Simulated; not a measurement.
# HoCu, PBE: a self-consistent calculation at fixed positions

Program: an electronic-structure code (development build), plane waves with its own PAW datasets. The cell is a known structure type with other elements put in, then strained and with its atoms displaced. It was generated, and needn't be a real material.

## Input

Lengths are in Å, energies in eV and positions fractional. Keys for the starting density, mixing and convergence are left out.

```yaml
crystal:
  lattice:
    - [3.405414, 0.002771, -0.007751]
    - [0.002771, 3.409097, -0.002046]
    - [-0.007751, -0.002046, 3.403234]
  atoms:
    - { symbol: Ho, position: [0.556485, 0.468012, 0.504152] }
    - { symbol: Cu, position: [0.05395, 0.016954, 0.966861] }
kpoints:
  mp_grid: { grid: [5, 5, 5], shift: [0.0, 0.5, 0.5] }
magnetization:
  spin_polarized: false
scf:
  occupations: { method: fermi_dirac }
  lower_state_search: "off"
hamiltonian:
  pseudopotentials: { kind: paw }
  xc: pbe
basis:
  ecutwfc: 420
```

## Result

- Free energy: -17942.5080 eV per cell, -8971.2540 eV per atom (its zero depends on the PAW datasets)
- Energy extrapolated to zero smearing: -17942.1806 eV per cell
- Valence electrons: 40
- k-points at the start of the run: 63
- Spin: not polarised

Electrons near each atom are the smooth valence density's integral over a sphere (radii in Å: Ho 1.40, Cu 1.40). The spheres may overlap, only waves up to 11 Å⁻¹ are summed, and the values aren't ionic charges.

| Atom | Electrons |
|---|---|
| Ho 1 | 19.03 |
| Cu 2 | 18.53 |

Long-wave Fourier components of the smooth valence density, as the integral over the cell of the density times exp(-iG·r), in electrons:

| h k l | d, Å | Re | Im |
|---|---|---|---|
| 0 1 0 | 3.409 | 0.89 | -4.59 |
| 1 0 0 | 3.405 | 0.72 | 0.00 |
| 0 0 1 | 3.403 | 0.36 | 3.58 |
| 1 0 -1 | 2.413 | 21.9 | -10.4 |
| 1 1 0 | 2.411 | 23.0 | -7.33 |
| 0 1 -1 | 2.410 | 23.4 | -1.44 |
| 1 -1 0 | 2.407 | 22.3 | -8.99 |
| 0 1 1 | 2.407 | 24.1 | 3.30 |
| 1 0 1 | 2.402 | 23.4 | -5.91 |
| 1 1 -1 | 1.971 | -0.39 | -5.60 |
| 1 -1 -1 | 1.968 | 2.06 | -0.06 |
| 1 1 1 | 1.964 | 1.69 | -0.96 |
| 1 -1 1 | 1.963 | 3.37 | 4.83 |
| 0 2 0 | 1.704 | 16.6 | 0.85 |

This state isn't known to be the ground state. Spin polarisation was switched off, and a magnetic state may lie much lower.
